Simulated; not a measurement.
# O5Ca5Bi, PBE: a self-consistent calculation at fixed positions

Program: an electronic-structure code (development build), plane waves with its own PAW datasets. The cell is a known structure type with other elements put in, then strained and with its atoms displaced. It was generated, and needn't be a real material.

## Input

Lengths are in Å, energies in eV and positions fractional. Keys for the starting density, mixing and convergence are left out.

```yaml
crystal:
  lattice:
    - [0.01052, 4.886663, -0.023228]
    - [5.826561, -2.430696, 0.03567]
    - [2.293207, 0.036389, -6.512224]
  atoms:
    - { symbol: O, position: [0.522093, 0.024753, 0.8819] }
    - { symbol: O, position: [0.81931, 0.670551, 0.291251] }
    - { symbol: Ca, position: [0.25584, 0.600435, 0.314323] }
    - { symbol: Bi, position: [0.964402, 0.993946, 0.995534] }
    - { symbol: Ca, position: [0.733883, 0.431412, 0.655053] }
    - { symbol: O, position: [0.123651, 0.297993, 0.650339] }
    - { symbol: Ca, position: [0.01779, 0.976281, 0.469784] }
    - { symbol: Ca, position: [0.702447, 0.33578, 0.152212] }
    - { symbol: O, position: [0.878457, 0.694305, 0.817684] }
    - { symbol: O, position: [0.11751, 0.269344, 0.178769] }
    - { symbol: Ca, position: [0.327632, 0.599056, 0.834746] }
kpoints:
  mp_grid: { grid: [4, 3, 3], shift: [0.5, 0.5, 0.5] }
magnetization:
  spin_polarized: false
scf:
  occupations: { method: fermi_dirac }
  lower_state_search: "off"
hamiltonian:
  pseudopotentials: { kind: paw }
  xc: pbe
basis:
  ecutwfc: 420
```

## Result

- Free energy: -24325.3135 eV per cell, -2211.3921 eV per atom (its zero depends on the PAW datasets)
- Energy extrapolated to zero smearing: -24325.2252 eV per cell
- Valence electrons: 95
- k-points at the start of the run: 18
- Spin: not polarised

Electrons near each atom are the smooth valence density's integral over a sphere (radii in Å: O 0.95, Ca 1.40, Bi 1.40). The spheres may overlap, only waves up to 11 Å⁻¹ are summed, and the values aren't ionic charges.

| Atom | Electrons |
|---|---|
| O 1 | 5.52 |
| O 2 | 5.65 |
| Ca 3 | 8.61 |
| Bi 4 | 12.74 |
| Ca 5 | 8.74 |
| O 6 | 5.59 |
| Ca 7 | 8.61 |
| Ca 8 | 8.61 |
| O 9 | 5.64 |
| O 10 | 5.68 |
| Ca 11 | 8.56 |

Long-wave Fourier components of the smooth valence density, as its integral over the cell times exp(-iG·r), in electrons:

| h k l | d, Å | Re | Im |
|---|---|---|---|
| 0 0 1 | 6.521 | 9.49 | 1.44 |
| 0 1 0 | 5.509 | -5.71 | -0.72 |
| 0 1 1 | 5.117 | 7.16 | -0.94 |
| 1 0 0 | 4.468 | 19.7 | 3.97 |
| 1 -1 0 | 4.465 | 10.6 | 0.92 |
| 1 0 1 | 3.957 | -3.47 | -1.07 |
| 1 -1 -1 | 3.918 | -1.43 | 5.20 |
| 0 1 -1 | 3.658 | 9.95 | -1.60 |
| 1 -1 1 | 3.488 | -0.30 | 1.48 |
| 1 0 -1 | 3.464 | -1.61 | 8.41 |
| 0 1 2 | 3.325 | 1.26 | 4.64 |
| 0 0 2 | 3.261 | -8.52 | 3.51 |
| 1 1 1 | 2.996 | 2.81 | 0.99 |
| 1 -2 -1 | 2.977 | 1.92 | 5.29 |

This state isn't known to be the ground state.
